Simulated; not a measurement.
# Cl2H2, PBE: a self-consistent calculation at fixed positions

Program: an electronic-structure code (development build), plane waves with its own PAW datasets. The cell is a crystal's, with a point defect. It was generated, and needn't be a real material.

## Input

Lengths are in Å, energies in eV and positions fractional. Keys for the starting density, mixing and convergence are left out.

```yaml
crystal:
  lattice:
    - [-2.691413, 0.002115, 2.694255]
    - [2.69036, -0.001244, 2.693202]
    - [-0.003359, 5.393745, 0.000872]
  atoms:
    - { symbol: Cl, position: [0.039324, 0.016607, 0.9942] }
    - { symbol: H, position: [0.552511, 0.447716, 0.503843] }
    - { symbol: Cl, position: [0.030545, 0.975298, 0.529559] }
    - { symbol: H, position: [0.506909, 0.420822, 0.994282] }
kpoints:
  mp_grid: { grid: [5, 5, 4], shift: [0.5, 0.5, 0.0] }
magnetization:
  spin_polarized: false
scf:
  occupations: { method: fermi_dirac }
  lower_state_search: "off"
hamiltonian:
  pseudopotentials: { kind: paw }
  xc: pbe
basis:
  ecutwfc: 420
```

## Result

- Free energy: -2185.8461 eV per cell, -546.4615 eV per atom (its zero depends on the PAW datasets)
- Energy extrapolated to zero smearing: -2185.7848 eV per cell
- Valence electrons: 16
- k-points at the start of the run: 51
- Spin: not polarised

Electrons near each atom are the smooth valence density's integral over a sphere (radii in Å: Cl 1.28, H 0.66). The spheres may overlap, only waves up to 11 Å⁻¹ are summed, and the values aren't ionic charges.

| Atom | Electrons |
|---|---|
| Cl 1 | 5.93 |
| H 2 | 0.37 |
| Cl 3 | 5.94 |
| H 4 | 0.37 |

Long-wave Fourier components of the smooth valence density, as its integral over the cell times exp(-iG·r), in electrons:

| h k l | d, Å | Re | Im |
|---|---|---|---|
| 0 0 1 | 5.394 | 0.06 | 1.28 |
| 1 0 0 | 3.808 | 7.48 | -1.71 |
| 0 1 0 | 3.807 | 7.68 | -0.30 |
| 1 0 1 | 3.113 | 0.14 | 0.37 |
| 0 1 -1 | 3.111 | 0.19 | -1.75 |
| 1 0 -1 | 3.109 | -0.15 | -1.09 |
| 0 1 1 | 3.109 | 0.05 | -0.27 |
| 0 0 2 | 2.697 | 6.58 | -0.85 |
| 1 1 0 | 2.694 | 6.28 | -0.87 |
| 1 -1 0 | 2.691 | 6.11 | -1.85 |
| 1 1 1 | 2.410 | -0.09 | 0.00 |
| 1 1 -1 | 2.410 | -0.17 | -1.05 |
| 1 -1 1 | 2.409 | 0.33 | 0.97 |
| 1 -1 -1 | 2.407 | -0.01 | -0.03 |

This state isn't known to be the ground state.
